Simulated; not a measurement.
# B4Ga2, PBEsol: a self-consistent calculation at fixed positions

Program: an electronic-structure code (development build), plane waves with its own PAW datasets. The cell is a known structure type with other elements put in, then strained and with its atoms displaced. It was generated, and needn't be a real material.

## Input

Lengths are in Å, energies in eV and positions fractional. Keys for the starting density, mixing and convergence are left out.

```yaml
crystal:
  lattice:
    - [0.000615, 3.343091, -0.003118]
    - [3.307952, 0.000615, 0.010256]
    - [1.637363, 1.676998, -5.493764]
  atoms:
    - { symbol: B, position: [0.470592, 0.424269, 0.152208] }
    - { symbol: B, position: [0.117521, 0.665499, 0.641334] }
    - { symbol: B, position: [0.349868, 0.799106, 0.366731] }
    - { symbol: B, position: [0.58712, 0.591314, 0.828194] }
    - { symbol: Ga, position: [0.041701, 0.05995, 0.014387] }
    - { symbol: Ga, position: [0.768475, 0.188751, 0.511848] }
kpoints:
  mp_grid: { grid: [6, 6, 4], shift: [0.0, 0.0, 0.0] }
magnetization:
  spin_polarized: false
scf:
  occupations: { method: fermi_dirac, width: 0.0141 }
  lower_state_search: "off"
hamiltonian:
  pseudopotentials: { kind: paw }
  xc: pbesol
basis:
  ecutwfc: 420
```

## Result

- Free energy: -8092.8650 eV per cell, -1348.8108 eV per atom (its zero depends on the PAW datasets)
- Energy extrapolated to zero smearing: -8092.8643 eV per cell
- Valence electrons: 38
- k-points at the start of the run: 76
- Spin: not polarised

Electrons near each atom are the smooth valence density's integral over a sphere (radii in Å: B 1.15, Ga 1.40). The spheres may overlap, only waves up to 11 Å⁻¹ are summed, and the values aren't ionic charges.

| Atom | Electrons |
|---|---|
| B 1 | 2.84 |
| B 2 | 3.24 |
| B 3 | 3.07 |
| B 4 | 2.94 |
| Ga 5 | 12.15 |
| Ga 6 | 12.29 |

Long-wave Fourier components of the smooth valence density, as its integral over the cell times exp(-iG·r), in electrons:

| h k l | d, Å | Re | Im |
|---|---|---|---|
| 0 0 1 | 5.497 | -0.62 | 0.05 |
| 1 0 1 | 3.200 | 4.36 | -9.10 |
| 1 0 0 | 3.197 | 7.64 | 5.12 |
| 0 1 0 | 3.173 | 9.27 | -9.18 |
| 0 1 1 | 3.162 | 3.08 | 1.90 |
| 0 0 2 | 2.749 | 15.7 | -2.97 |
| 1 0 2 | 2.472 | 9.63 | 3.18 |
| 1 0 -1 | 2.468 | 7.26 | -9.33 |
| 0 1 -1 | 2.463 | 4.19 | 4.35 |
| 0 1 2 | 2.448 | 8.55 | -11.5 |
| 1 1 1 | 2.352 | -1.86 | -7.36 |
| 1 -1 0 | 2.351 | 0.88 | 4.41 |
| 1 -1 1 | 2.166 | 15.2 | -3.88 |
| 1 1 0 | 2.165 | 14.3 | -2.47 |

This state isn't known to be the ground state.
